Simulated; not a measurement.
# LaGe2, a composed functional: a self-consistent calculation at fixed positions

Program: an electronic-structure code (development build), plane waves with its own PAW datasets. The cell is a known structure type with other elements put in, at an estimated volume. It was generated, and needn't be a real material.

## Input

Lengths are in Å, energies in eV and positions fractional. Keys for the starting density, mixing and convergence are left out.

```yaml
crystal:
  lattice:
    - [2.289337, 3.965248, 0.0]
    - [-2.289337, 3.965248, 0.0]
    - [0.0, 0.0, 4.024386]
  atoms:
    - { symbol: La, position: [0.0, 0.0, 0.0] }
    - { symbol: Ge, position: [0.3333, 0.3334, 0.5] }
    - { symbol: Ge, position: [0.6666, 0.6667, 0.5] }
kpoints:
  mp_grid: { grid: [5, 5, 5], shift: [0.0, 0.0, 0.5] }
magnetization:
  spin_polarized: false
scf:
  occupations: { method: fermi_dirac, width: 0.0198 }
  lower_state_search: "off"
hamiltonian:
  pseudopotentials: { kind: paw }
  xc: { exchange: r2scan, correlation: pbesol }
basis:
  ecutwfc: 500
```

## Result

- Free energy: -14893.2798 eV per cell, -4964.4266 eV per atom (its zero depends on the PAW datasets)
- Energy extrapolated to zero smearing: -14893.2785 eV per cell
- Valence electrons: 39
- k-points at the start of the run: 27
- Spin: not polarised

Electrons near each atom are the smooth valence density's integral over a sphere (radii in Å: La 1.40, Ge 1.40). The spheres may overlap, only waves up to 11 Å⁻¹ are summed, and the values aren't ionic charges.

| Atom | Electrons |
|---|---|
| La 1 | 8.12 |
| Ge 2 | 13.00 |
| Ge 3 | 13.00 |

Long-wave Fourier components of the smooth valence density, as its integral over the cell times exp(-iG·r), in electrons:

| h k l | d, Å | Re | Im |
|---|---|---|---|
| 0 0 1 | 4.024 | -16.4 | 0.00 |
| 1 1 0 | 3.965 | -5.31 | 0.00 |
| 0 1 0 | 3.965 | -5.31 | 0.00 |
| 1 0 0 | 3.965 | -5.31 | 0.00 |
| 1 1 1 | 2.825 | 12.8 | 0.00 |
| 1 1 -1 | 2.825 | 12.8 | 0.00 |
| 0 1 1 | 2.825 | 12.8 | 0.00 |
| 0 1 -1 | 2.825 | 12.8 | 0.00 |
| 1 0 1 | 2.825 | 12.8 | 0.00 |
| 1 0 -1 | 2.825 | 12.8 | 0.00 |
| 1 2 0 | 2.289 | 18.4 | -0.01 |
| 2 1 0 | 2.289 | 18.4 | 0.01 |
| 1 -1 0 | 2.289 | 18.4 | 0.01 |
| 0 0 2 | 2.012 | 15.9 | 0.00 |

This state isn't known to be the ground state.
